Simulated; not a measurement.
# FeCo, PBE: a self-consistent calculation at fixed positions

Program: an electronic-structure code (development build), plane waves with its own PAW datasets. The cell is a known structure type with other elements put in, at an estimated volume. It was generated, and needn't be a real material.

## Input

Lengths are in Å, energies in eV and positions fractional. Keys for the starting density, mixing and convergence are left out.

```yaml
crystal:
  lattice:
    - [2.82111162, 0.0, 0.0]
    - [0.0, 2.82111162, 0.0]
    - [0.0, 0.0, 2.82111162]
  atoms:
    - { symbol: Fe, position: [0.0, 0.0, 0.0], spin: 2.73, spin_axis: [0.0, 0.0, 1.0] }
    - { symbol: Co, position: [0.5, 0.5, 0.5], spin: 2.05, spin_axis: [0.95867, 0.0, 0.28452] }
kpoints:
  mp_grid: { grid: [6, 6, 6], shift: [0.5, 0.5, 0.5] }
magnetization:
  noncollinear: true
  spin_orbit: false
scf:
  occupations: { method: fermi_dirac }
hamiltonian:
  pseudopotentials: { kind: paw }
  xc: pbe
basis:
  ecutwfc: 420
```

## Result

The moments were held by a constraint that the input above leaves out: spin_locking {"lock_directions": true}.

- Free energy: -9606.3108 eV per cell, -4803.1554 eV per atom (its zero depends on the PAW datasets)
- Energy extrapolated to zero smearing: -9606.2562 eV per cell
- Valence electrons: 33
- k-points at the start of the run: 10
- Spin: spinor wavefunctions
- Total spin moment of the cell: about (1.4, 0.0, 3.0) μB

Electrons near each atom are the smooth valence density's integral over a sphere (radii in Å: Fe 1.40, Co 1.39). The spheres may overlap, only waves up to 11 Å⁻¹ are summed, and the values aren't ionic charges. The spin moments are the program's own, under a smooth weight round each atom that overlaps its neighbours', so an atom can show some of a neighbour's spin and they needn't add up to the total.

| Atom | Electrons | Spin moment (x, y, z), μB |
|---|---|---|
| Fe 1 | 15.97 | 0.02, 0.00, 2.50 |
| Co 2 | 16.96 | 1.39, 0.00, 0.48 |

Long-wave Fourier components of the smooth valence density, as its integral over the cell times exp(-iG·r), in electrons:

| h k l | d, Å | Re | Im |
|---|---|---|---|
| 0 0 1 | 2.821 | -1.18 | 0.00 |
| 0 1 0 | 2.821 | -1.18 | 0.00 |
| 1 0 0 | 2.821 | -1.18 | 0.00 |
| 0 1 1 | 1.995 | 17.8 | 0.00 |
| 0 1 -1 | 1.995 | 17.8 | 0.00 |
| 1 0 1 | 1.995 | 17.8 | 0.00 |
| 1 0 -1 | 1.995 | 17.8 | 0.00 |
| 1 1 0 | 1.995 | 17.8 | 0.00 |
| 1 -1 0 | 1.995 | 17.8 | 0.00 |
| 1 1 1 | 1.629 | -1.14 | 0.00 |
| 1 1 -1 | 1.629 | -1.14 | 0.00 |
| 1 -1 1 | 1.629 | -1.14 | 0.00 |
| 1 -1 -1 | 1.629 | -1.14 | 0.00 |
| 0 0 2 | 1.411 | 11.9 | 0.00 |
